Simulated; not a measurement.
# O4ILiBi2, a composed functional: a self-consistent calculation at fixed positions

Program: an electronic-structure code (development build), plane waves with its own PAW datasets. The cell is a known structure type with other elements put in, then strained and with its atoms displaced. It was generated, and needn't be a real material.

## Input

Lengths are in Å, energies in eV and positions fractional. Keys for the starting density, mixing and convergence are left out.

```yaml
crystal:
  lattice:
    - [3.811744, -0.028267, 0.101157]
    - [-0.028267, 3.809303, -0.022196]
    - [0.245157, -0.053792, 9.005769]
  atoms:
    - { symbol: O, position: [0.461745, 0.948362, 0.842803] }
    - { symbol: O, position: [0.998877, 0.494795, 0.832703] }
    - { symbol: O, position: [0.493012, 0.036727, 0.157769] }
    - { symbol: O, position: [0.003409, 0.550395, 0.136034] }
    - { symbol: I, position: [0.953158, 0.01328, 0.524742] }
    - { symbol: Li, position: [0.003404, 0.983384, 0.997865] }
    - { symbol: Bi, position: [0.502138, 0.501447, 0.745117] }
    - { symbol: Bi, position: [0.517745, 0.478623, 0.266793] }
kpoints:
  mp_grid: { grid: [5, 5, 2], shift: [0.0, 0.5, 0.0] }
magnetization:
  spin_polarized: false
scf:
  occupations: { method: fermi_dirac }
  lower_state_search: "off"
hamiltonian:
  pseudopotentials: { kind: paw }
  xc: { exchange: slater, correlation: lda }
basis:
  ecutwfc: 420
```

## Result

- Free energy: -33946.1046 eV per cell, -4243.2631 eV per atom (its zero depends on the PAW datasets)
- Energy extrapolated to zero smearing: -33946.0290 eV per cell
- Valence electrons: 74
- k-points at the start of the run: 26
- Spin: not polarised

Electrons near each atom are the smooth valence density's integral over a sphere (radii in Å: O 0.95, I 1.40, Li 1.40, Bi 1.40). The spheres may overlap, only waves up to 11 Å⁻¹ are summed, and the values aren't ionic charges.

| Atom | Electrons |
|---|---|
| O 1 | 5.67 |
| O 2 | 5.64 |
| O 3 | 5.61 |
| O 4 | 5.50 |
| I 5 | 15.12 |
| Li 6 | 2.79 |
| Bi 7 | 13.21 |
| Bi 8 | 12.97 |

Long-wave Fourier components of the smooth valence density, as its integral over the cell times exp(-iG·r), in electrons:

| h k l | d, Å | Re | Im |
|---|---|---|---|
| 0 0 1 | 8.996 | -1.58 | 3.20 |
| 0 0 2 | 4.498 | -14.1 | -3.05 |
| 0 1 0 | 3.809 | -5.11 | -0.11 |
| 1 0 0 | 3.807 | -5.36 | 3.16 |
| 1 0 1 | 3.576 | -6.15 | -1.93 |
| 0 1 -1 | 3.522 | -6.16 | 1.59 |
| 0 1 1 | 3.493 | -10.2 | 3.29 |
| 1 0 -1 | 3.441 | -7.97 | -6.51 |
| 0 0 3 | 2.999 | -20.8 | 1.78 |
| 1 0 2 | 2.986 | 28.4 | -2.20 |
| 0 1 -2 | 2.923 | 26.4 | 3.88 |
| 0 1 2 | 2.891 | 24.4 | -3.72 |
| 1 0 -2 | 2.832 | 24.3 | 6.50 |
| 1 -1 0 | 2.712 | 7.84 | -0.44 |

This state isn't known to be the ground state.
